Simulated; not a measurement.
# Mo2Rh6, a composed functional: a self-consistent calculation at fixed positions

Program: an electronic-structure code (development build), plane waves with its own PAW datasets. The cell is strained, with displaced atoms. It was generated, and needn't be a real material.

## Input

Lengths are in Å, energies in eV and positions fractional. Keys for the starting density, mixing and convergence are left out.

```yaml
crystal:
  lattice:
    - [2.910981, 4.870349, 0.018504]
    - [-2.743899, 4.773884, -0.035775]
    - [0.043276, -0.00795, 4.452348]
  atoms:
    - { symbol: Mo, position: [0.348528, 0.333521, 0.237147] }
    - { symbol: Mo, position: [0.670352, 0.681471, 0.72694] }
    - { symbol: Rh, position: [0.817646, 0.873465, 0.236753] }
    - { symbol: Rh, position: [0.214168, 0.669348, 0.748177] }
    - { symbol: Rh, position: [0.333107, 0.810741, 0.206509] }
    - { symbol: Rh, position: [0.252205, 0.108439, 0.720523] }
    - { symbol: Rh, position: [0.821385, 0.345367, 0.234872] }
    - { symbol: Rh, position: [0.701436, 0.146867, 0.783929] }
kpoints:
  mp_grid: { grid: [4, 4, 4], shift: [0.5, 0.5, 0.0] }
magnetization:
  spin_polarized: false
scf:
  occupations: { method: fermi_dirac }
  lower_state_search: "off"
hamiltonian:
  pseudopotentials: { kind: paw }
  xc: { exchange: b88, correlation: pbe }
basis:
  ecutwfc: 420
```

## Result

- Free energy: -48462.6021 eV per cell, -6057.8253 eV per atom (its zero depends on the PAW datasets)
- Energy extrapolated to zero smearing: -48462.4672 eV per cell
- Valence electrons: 130
- k-points at the start of the run: 32
- Spin: not polarised

Electrons near each atom are the smooth valence density's integral over a sphere (radii in Å: Mo 1.40, Rh 1.40). The spheres may overlap, only waves up to 11 Å⁻¹ are summed, and the values aren't ionic charges.

| Atom | Electrons |
|---|---|
| Mo 1 | 12.61 |
| Mo 2 | 12.71 |
| Rh 3 | 16.42 |
| Rh 4 | 16.48 |
| Rh 5 | 16.53 |
| Rh 6 | 16.49 |
| Rh 7 | 16.34 |
| Rh 8 | 16.49 |

Long-wave Fourier components of the smooth valence density, as its integral over the cell times exp(-iG·r), in electrons:

| h k l | d, Å | Re | Im |
|---|---|---|---|
| 1 0 0 | 4.950 | -8.07 | -0.36 |
| 1 1 0 | 4.820 | 9.24 | 1.11 |
| 0 1 0 | 4.804 | 9.74 | 4.16 |
| 0 0 1 | 4.452 | 5.66 | -0.02 |
| 1 0 1 | 3.335 | 7.71 | -2.19 |
| 0 1 -1 | 3.296 | 1.01 | -4.80 |
| 1 0 -1 | 3.286 | -10.1 | 6.40 |
| 1 1 -1 | 3.277 | 7.05 | 4.72 |
| 1 1 1 | 3.264 | 3.33 | 0.51 |
| 0 1 1 | 3.236 | 1.52 | 5.24 |
| 2 1 0 | 2.836 | -4.92 | 1.34 |
| 1 -1 0 | 2.826 | -9.25 | 1.51 |
| 1 2 0 | 2.753 | -4.95 | 6.94 |
| 2 0 0 | 2.475 | -45.0 | 13.1 |

This state isn't known to be the ground state.
